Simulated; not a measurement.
# H6Er2N6, PBE: a self-consistent calculation at fixed positions

Program: an electronic-structure code (development build), plane waves with its own PAW datasets. The cell is a known structure type with other elements put in, then strained and with its atoms displaced. It was generated, and needn't be a real material.

## Input

Lengths are in Å, energies in eV and positions fractional. Keys for the starting density, mixing and convergence are left out.

```yaml
crystal:
  lattice:
    - [6.390218, -0.006771, -0.023408]
    - [-3.200973, 5.531172, 0.0075]
    - [-0.013224, -0.002742, 3.628772]
  atoms:
    - { symbol: H, position: [0.236082, 0.144768, 0.254631] }
    - { symbol: H, position: [0.093087, 0.235066, 0.751692] }
    - { symbol: H, position: [0.857884, 0.08566, 0.253631] }
    - { symbol: H, position: [0.774125, 0.865033, 0.735371] }
    - { symbol: H, position: [0.908401, 0.76664, 0.248981] }
    - { symbol: H, position: [0.141477, 0.907404, 0.741719] }
    - { symbol: Er, position: [0.331611, 0.666255, 0.243755] }
    - { symbol: Er, position: [0.668298, 0.335963, 0.746251] }
    - { symbol: "N", position: [0.393437, 0.30646, 0.256136] }
    - { symbol: "N", position: [0.08844, 0.391998, 0.735864] }
    - { symbol: "N", position: [0.688223, 0.086478, 0.253585] }
    - { symbol: "N", position: [0.60581, 0.687716, 0.753709] }
    - { symbol: "N", position: [0.926234, 0.61198, 0.243061] }
    - { symbol: "N", position: [0.305509, 0.911241, 0.753719] }
kpoints:
  mp_grid: { grid: [3, 3, 5], shift: [0.0, 0.5, 0.5] }
magnetization:
  spin_polarized: false
scf:
  occupations: { method: fermi_dirac }
  lower_state_search: "off"
hamiltonian:
  pseudopotentials: { kind: paw }
  xc: pbe
basis:
  ecutwfc: 420
```

## Result

- Free energy: -26568.4194 eV per cell, -1897.7442 eV per atom (its zero depends on the PAW datasets)
- Energy extrapolated to zero smearing: -26567.9413 eV per cell
- Valence electrons: 80
- k-points at the start of the run: 23
- Spin: not polarised

Electrons near each atom are the smooth valence density's integral over a sphere (radii in Å: H 0.66, Er 1.40, N 1.02). The spheres may overlap, only waves up to 11 Å⁻¹ are summed, and the values aren't ionic charges.

| Atom | Electrons |
|---|---|
| H 1 | 0.97 |
| H 2 | 0.97 |
| H 3 | 0.86 |
| H 4 | 0.83 |
| H 5 | 0.92 |
| H 6 | 0.94 |
| Er 7 | 19.97 |
| Er 8 | 19.95 |
| N 9 | 4.81 |
| N 10 | 4.81 |
| N 11 | 4.75 |
| N 12 | 4.73 |
| N 13 | 4.79 |
| N 14 | 4.79 |

Long-wave Fourier components of the smooth valence density, as its integral over the cell times exp(-iG·r), in electrons:

| h k l | d, Å | Re | Im |
|---|---|---|---|
| 1 -1 0 | 5.537 | -19.1 | -0.24 |
| 0 1 0 | 5.528 | -19.3 | 0.21 |
| 1 0 0 | 5.527 | -18.5 | -0.47 |
| 0 0 1 | 3.629 | -0.09 | -0.01 |
| 1 -2 0 | 3.195 | 21.6 | 0.46 |
| 2 -1 0 | 3.195 | 21.7 | 0.22 |
| 1 1 0 | 3.189 | 22.0 | 0.30 |
| 1 0 -1 | 3.043 | 19.3 | -0.59 |
| 1 -1 -1 | 3.043 | -19.3 | -0.09 |
| 0 1 -1 | 3.036 | -19.1 | 1.68 |
| 0 1 1 | 3.031 | 19.0 | 0.98 |
| 1 -1 1 | 3.027 | 18.9 | 0.84 |
| 1 0 1 | 3.024 | -19.6 | -0.62 |
| 2 -2 0 | 2.769 | -14.4 | 0.08 |

This state isn't known to be the ground state.
